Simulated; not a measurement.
# BrGeBi2I4, BLYP: a self-consistent calculation at fixed positions

Program: an electronic-structure code (development build), plane waves with its own PAW datasets. The cell is a known structure type with other elements put in, then strained and with its atoms displaced. It was generated, and needn't be a real material.

## Input

Lengths are in Å, energies in eV and positions fractional. Keys for the starting density, mixing and convergence are left out.

```yaml
crystal:
  lattice:
    - [4.828148, -0.000403, -0.008559]
    - [-0.000403, 4.839643, -0.004855]
    - [-0.020135, -0.011421, 11.350731]
  atoms:
    - { symbol: Br, position: [0.023039, 0.028684, 0.48508] }
    - { symbol: Ge, position: [0.949939, 0.958291, 0.016788] }
    - { symbol: Bi, position: [0.480394, 0.503278, 0.761539] }
    - { symbol: Bi, position: [0.497323, 0.527626, 0.278645] }
    - { symbol: I, position: [0.499157, 0.009175, 0.832866] }
    - { symbol: I, position: [0.902486, 0.564829, 0.831307] }
    - { symbol: I, position: [0.506434, 0.990334, 0.150208] }
    - { symbol: I, position: [0.961682, 0.438064, 0.152186] }
kpoints:
  mp_grid: { grid: [4, 4, 2], shift: [0.5, 0.5, 0.5] }
magnetization:
  spin_polarized: false
scf:
  occupations: { method: fermi_dirac, width: 0.0307 }
  lower_state_search: "off"
hamiltonian:
  pseudopotentials: { kind: paw }
  xc: blyp
basis:
  ecutwfc: 420
```

## Result

- Free energy: -62059.6894 eV per cell, -7757.4612 eV per atom (its zero depends on the PAW datasets)
- Energy extrapolated to zero smearing: -62059.6800 eV per cell
- Valence electrons: 119
- k-points at the start of the run: 16
- Spin: not polarised

Electrons near each atom are the smooth valence density's integral over a sphere (radii in Å: Br 1.40, Ge 1.40, Bi 1.40, I 1.40). The spheres may overlap, only waves up to 11 Å⁻¹ are summed, and the values aren't ionic charges.

| Atom | Electrons |
|---|---|
| Br 1 | 5.97 |
| Ge 2 | 12.81 |
| Bi 3 | 13.59 |
| Bi 4 | 12.88 |
| I 5 | 15.49 |
| I 6 | 15.70 |
| I 7 | 15.34 |
| I 8 | 15.29 |

Long-wave Fourier components of the smooth valence density, as its integral over the cell times exp(-iG·r), in electrons:

| h k l | d, Å | Re | Im |
|---|---|---|---|
| 0 0 1 | 11.351 | 40.1 | 0.03 |
| 0 0 2 | 5.675 | -29.6 | 1.96 |
| 0 1 0 | 4.840 | -3.83 | 4.57 |
| 1 0 0 | 4.828 | -8.95 | 12.8 |
| 0 1 -1 | 4.455 | 14.1 | 5.05 |
| 0 1 1 | 4.449 | 3.30 | 1.46 |
| 1 0 -1 | 4.449 | 7.67 | 13.5 |
| 1 0 1 | 4.437 | 3.61 | 6.34 |
| 0 0 3 | 3.784 | -38.0 | -13.1 |
| 0 1 -2 | 3.686 | 38.6 | 5.44 |
| 1 0 -2 | 3.684 | 34.4 | 6.96 |
| 0 1 2 | 3.679 | 25.0 | -6.50 |
| 1 0 2 | 3.671 | 31.1 | -8.14 |
| 1 -1 0 | 3.418 | -7.73 | -3.82 |

This state isn't known to be the ground state.
